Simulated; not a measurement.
# Mn2, PBE with spin-orbit coupling: a self-consistent calculation at fixed positions

Program: an electronic-structure code (development build), plane waves with its own PAW datasets. The cell is a known structure type with other elements put in, at an estimated volume. It was generated, and needn't be a real material.

## Input

Lengths are in Å, energies in eV and positions fractional. Keys for the starting density, mixing and convergence are left out.

```yaml
crystal:
  lattice:
    - [-3.689842, 3.689842, 3.689842]
    - [1.844921, -1.844921, 1.844921]
    - [1.844921, 1.844921, -1.844921]
  atoms:
    - { symbol: Mn, position: [0.0, 0.0, 0.0], spin: 4.5, spin_axis: [0.57735, 0.57735, -0.57735] }
    - { symbol: Mn, position: [0.5, 0.0, 0.0], spin: -4.5, spin_axis: [0.57735, 0.57735, -0.57735] }
kpoints:
  mp_grid: { grid: [4, 7, 7], shift: [0.0, 0.0, 0.0] }
magnetization:
  noncollinear: true
  spin_orbit: true
scf:
  occupations: { method: gaussian, width: 0.1446 }
hamiltonian:
  pseudopotentials: { kind: paw_fr }
  xc: pbe
basis:
  ecutwfc: 420
```

## Result

- Free energy: -7795.2113 eV per cell, -3897.6056 eV per atom (its zero depends on the PAW datasets)
- Energy extrapolated to zero smearing: -7795.1990 eV per cell
- Valence electrons: 30
- k-points at the start of the run: 99
- Spin: spinor wavefunctions
- Total spin moment of the cell: about (0.0, 0.0, 0.0) μB

Electrons near each atom are the smooth valence density's integral over a sphere (radii in Å: Mn 1.40). The spheres may overlap, only waves up to 11 Å⁻¹ are summed, and the values aren't ionic charges. The spin moments are the program's own, under a smooth weight round each atom that overlaps its neighbours', so an atom can show some of a neighbour's spin and they needn't add up to the total.

| Atom | Electrons | Spin moment (x, y, z), μB |
|---|---|---|
| Mn 1 | 13.68 | 2.26, 2.26, -2.26 |
| Mn 2 | 13.68 | -2.26, -2.26, 2.26 |

Long-wave Fourier components of the smooth valence density, as its integral over the cell times exp(-iG·r), in electrons:

| h k l | d, Å | Re | Im |
|---|---|---|---|
| 0 0 1 | 2.609 | 18.7 | 0.00 |
| 0 1 0 | 2.609 | 18.7 | 0.00 |
| 0 1 -1 | 2.609 | 18.8 | 0.00 |
| 2 0 0 | 2.609 | 18.8 | 0.00 |
| 2 0 -1 | 2.609 | 18.7 | 0.00 |
| 2 -1 0 | 2.609 | 18.7 | 0.00 |
| 2 1 -1 | 1.845 | 14.0 | 0.00 |
| 2 -1 1 | 1.845 | 14.0 | 0.00 |
| 2 -1 -1 | 1.845 | 13.9 | 0.00 |
| 0 1 1 | 1.506 | 10.7 | 0.00 |
| 0 1 -2 | 1.506 | 10.7 | 0.00 |
| 2 0 1 | 1.506 | 10.7 | 0.00 |
| 2 0 -2 | 1.506 | 10.6 | 0.00 |
| 2 -2 0 | 1.506 | 10.6 | 0.00 |

This state isn't known to be the ground state.
